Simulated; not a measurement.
# F6CdTi, PBE +U: a self-consistent calculation at fixed positions

Program: an electronic-structure code (development build), plane waves with its own PAW datasets. The cell is a slab in vacuum. It was generated, and needn't be a real material.

## Input

Lengths are in Å, energies in eV and positions fractional. Keys for the starting density, mixing and convergence are left out.

```yaml
crystal:
  lattice:
    - [5.330998, 0.0, 0.0]
    - [2.693269, 5.016569, 0.0]
    - [0.0, 0.0, 20.86261604]
  atoms:
    - { symbol: F, position: [0.870027, 0.131725, 0.45373578] }
    - { symbol: F, position: [0.858349, 0.002411, 0.59257267] }
    - { symbol: F, position: [0.383986, 0.008587, 0.53252605] }
    - { symbol: F, position: [0.857042, 0.655538, 0.50530684] }
    - { symbol: F, position: [0.480005, 0.571158, 0.58192509] }
    - { symbol: F, position: [0.372636, 0.769328, 0.40742733] }
    - { symbol: Cd, position: [0.686424, 0.773966, 0.58572591] }
    - { symbol: Ti, position: [0.38482, 0.401764, 0.47970321] }
kpoints:
  mp_grid: { grid: [4, 4, 1], shift: [0.0, 0.5, 0.0] }
magnetization:
  spin_polarized: true
scf:
  occupations: { method: fermi_dirac }
hamiltonian:
  pseudopotentials: { kind: paw }
  xc: pbe
  hubbard:
    projectors: all-electron-ortho-atomic
    sites: [{ species: Ti, l: d, u_eff: 2.0 }]
efield:
  axis: 3
  dipole_correction: true
basis:
  ecutwfc: 420
```

## Result

- Free energy: -15596.8305 eV per cell, -1949.6038 eV per atom (its zero depends on the PAW datasets)
- Energy extrapolated to zero smearing: -15596.7411 eV per cell
- Valence electrons: 74
- k-points at the start of the run: 8
- Spin: collinear
- Total spin moment of the cell: about 0.1 μB

Electrons near each atom are the smooth valence density's integral over a sphere (radii in Å: F 0.96, Cd 1.40, Ti 1.40). The spheres may overlap, only waves up to 11 Å⁻¹ are summed, and the values aren't ionic charges. The spin moments are the program's own, from other spheres that don't overlap.

| Atom | Electrons | Spin moment, μB |
|---|---|---|
| F 1 | 6.51 | -0.17 |
| F 2 | 6.64 | -0.17 |
| F 3 | 6.70 | -0.11 |
| F 4 | 6.71 | -0.08 |
| F 5 | 6.68 | -0.07 |
| F 6 | 6.46 | -0.37 |
| Cd 7 | 19.59 | -0.12 |
| Ti 8 | 9.89 | 0.98 |

Eigenvalues of the Hubbard occupation matrices (spin up; spin down):

- Ti 8 3d: 0.09 0.10 0.12 0.28 0.97; 0.02 0.05 0.05 0.08 0.16

Long-wave Fourier components of the smooth valence density, as the integral over the cell of the density times exp(-iG·r), in electrons:

| h k l | d, Å | Re | Im |
|---|---|---|---|
| 0 0 1 | 20.863 | -66.9 | 11.7 |
| 0 0 2 | 10.431 | 47.8 | -19.3 |
| 0 0 3 | 6.954 | -23.1 | 20.5 |
| 0 0 4 | 5.216 | 0.33 | -15.2 |
| 0 1 0 | 5.017 | 3.88 | 20.7 |
| 0 1 1 | 4.878 | -11.1 | -14.7 |
| 0 1 -1 | 4.878 | 5.46 | -19.5 |
| 1 1 0 | 4.718 | -4.42 | -1.05 |
| 1 0 0 | 4.697 | -16.2 | 14.4 |
| 1 1 1 | 4.602 | 3.89 | -8.13 |
| 1 1 -1 | 4.602 | 5.09 | 8.58 |
| 1 0 1 | 4.582 | 3.15 | -15.1 |
| 1 0 -1 | 4.582 | 25.5 | -9.18 |
| 0 1 2 | 4.521 | 14.6 | 3.49 |

This state isn't known to be the ground state.
